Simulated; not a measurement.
# Au4In2Lu2, a composed functional: a self-consistent calculation at fixed positions

Program: an electronic-structure code (development build), plane waves with its own PAW datasets. The cell is strained, with displaced atoms. It was generated, and needn't be a real material.

## Input

Lengths are in Å, energies in eV and positions fractional. Keys for the starting density, mixing and convergence are left out.

```yaml
crystal:
  lattice:
    - [-3.382263, 0.078163, 3.408884]
    - [3.356899, -0.059858, 3.38352]
    - [-0.138021, 6.985902, 0.018306]
  atoms:
    - { symbol: Au, position: [0.998338, 0.501209, 0.258964] }
    - { symbol: Au, position: [0.507694, 0.988752, 0.752446] }
    - { symbol: Au, position: [0.967554, 0.512973, 0.76264] }
    - { symbol: Au, position: [0.505189, 0.986551, 0.241759] }
    - { symbol: In, position: [0.988024, 0.006941, 0.023011] }
    - { symbol: In, position: [0.492983, 0.521198, 0.523416] }
    - { symbol: Lu, position: [0.983017, 0.006802, 0.482501] }
    - { symbol: Lu, position: [0.45766, 0.471172, 0.991925] }
kpoints:
  mp_grid: { grid: [4, 4, 3], shift: [0.0, 0.0, 0.0] }
magnetization:
  spin_polarized: false
scf:
  occupations: { method: tetrahedron }
  lower_state_search: "off"
hamiltonian:
  pseudopotentials: { kind: paw }
  xc: { exchange: { slater: 0.67, rpbe: 0.33 }, correlation: lda }
basis:
  ecutwfc: 420
```

## Result

- Free energy: -92237.1927 eV per cell, -11529.6491 eV per atom (its zero depends on the PAW datasets)
- Valence electrons: 152
- k-points at the start of the run: 26
- Spin: not polarised

Electrons near each atom are the smooth valence density's integral over a sphere (radii in Å: Au 1.40, In 1.40, Lu 1.40). The spheres may overlap, only waves up to 11 Å⁻¹ are summed, and the values aren't ionic charges.

| Atom | Electrons |
|---|---|
| Au 1 | 17.98 |
| Au 2 | 17.96 |
| Au 3 | 17.94 |
| Au 4 | 17.96 |
| In 5 | 11.58 |
| In 6 | 11.55 |
| Lu 7 | 22.94 |
| Lu 8 | 22.98 |

Long-wave Fourier components of the smooth valence density, as its integral over the cell times exp(-iG·r), in electrons:

| h k l | d, Å | Re | Im |
|---|---|---|---|
| 0 0 1 | 6.981 | 1.67 | -1.33 |
| 1 0 0 | 4.800 | 0.30 | 1.59 |
| 0 1 0 | 4.765 | 0.36 | 0.00 |
| 1 0 1 | 4.016 | -23.1 | -12.1 |
| 0 1 -1 | 3.982 | -19.0 | 1.57 |
| 1 0 -1 | 3.897 | -18.4 | 0.20 |
| 0 1 1 | 3.891 | -20.9 | -9.82 |
| 0 0 2 | 3.491 | 0.50 | 3.71 |
| 1 1 0 | 3.396 | -0.18 | 6.11 |
| 1 -1 0 | 3.368 | 1.88 | 5.93 |
| 1 -1 1 | 3.082 | 2.55 | -2.23 |
| 1 1 1 | 3.060 | -1.67 | 6.14 |
| 1 1 -1 | 3.048 | -3.57 | 8.15 |
| 1 -1 -1 | 2.986 | -3.92 | -1.16 |

This state isn't known to be the ground state.
